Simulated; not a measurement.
# NdSi2, a composed functional: a self-consistent calculation at fixed positions

Program: an electronic-structure code (development build), plane waves with its own PAW datasets. The cell is a known structure type with other elements put in, at an estimated volume. It was generated, and needn't be a real material.

## Input

Lengths are in Å, energies in eV and positions fractional. Keys for the starting density, mixing and convergence are left out.

```yaml
crystal:
  lattice:
    - [1.887659, 3.269517, 0.0]
    - [-1.887659, 3.269517, 0.0]
    - [0.0, 0.0, 4.583989]
  atoms:
    - { symbol: Nd, position: [0.0, 0.0, 0.0] }
    - { symbol: Si, position: [0.3333, 0.3334, 0.5] }
    - { symbol: Si, position: [0.6666, 0.6667, 0.5] }
kpoints:
  mp_grid: { grid: [6, 6, 4], shift: [0.0, 0.0, 0.0] }
magnetization:
  spin_polarized: false
scf:
  occupations: { method: fermi_dirac }
  lower_state_search: "off"
hamiltonian:
  pseudopotentials: { kind: paw }
  xc: { exchange: { rpbe: 0.74, pbe: 0.26 }, correlation: lda }
basis:
  ecutwfc: 420
```

## Result

- Free energy: -8710.9414 eV per cell, -2903.6471 eV per atom (its zero depends on the PAW datasets)
- Energy extrapolated to zero smearing: -8710.6960 eV per cell
- Valence electrons: 22
- k-points at the start of the run: 39
- Spin: not polarised

Electrons near each atom are the smooth valence density's integral over a sphere (radii in Å: Nd 1.40, Si 1.40). The spheres may overlap, only waves up to 11 Å⁻¹ are summed, and the values aren't ionic charges.

| Atom | Electrons |
|---|---|
| Nd 1 | 11.65 |
| Si 2 | 4.02 |
| Si 3 | 4.02 |

Long-wave Fourier components of the smooth valence density, as the integral over the cell of the density times exp(-iG·r), in electrons:

| h k l | d, Å | Re | Im |
|---|---|---|---|
| 0 0 1 | 4.584 | 5.03 | 0.00 |
| 0 1 0 | 3.269 | 5.83 | 0.00 |
| 1 0 0 | 3.269 | 5.83 | 0.00 |
| 1 1 0 | 3.269 | 5.83 | 0.00 |
| 0 1 1 | 2.662 | 6.34 | 0.00 |
| 0 1 -1 | 2.662 | 6.34 | 0.00 |
| 1 0 1 | 2.662 | 6.34 | 0.00 |
| 1 0 -1 | 2.662 | 6.34 | 0.00 |
| 1 1 1 | 2.662 | 6.34 | 0.00 |
| 1 1 -1 | 2.662 | 6.34 | 0.00 |
| 0 0 2 | 2.292 | 4.92 | 0.00 |
| 1 -1 0 | 1.888 | 2.59 | 0.00 |
| 1 2 0 | 1.888 | 2.59 | 0.00 |
| 2 1 0 | 1.888 | 2.59 | 0.00 |

This state isn't known to be the ground state. Spin polarisation was switched off, and a magnetic state may lie much lower.
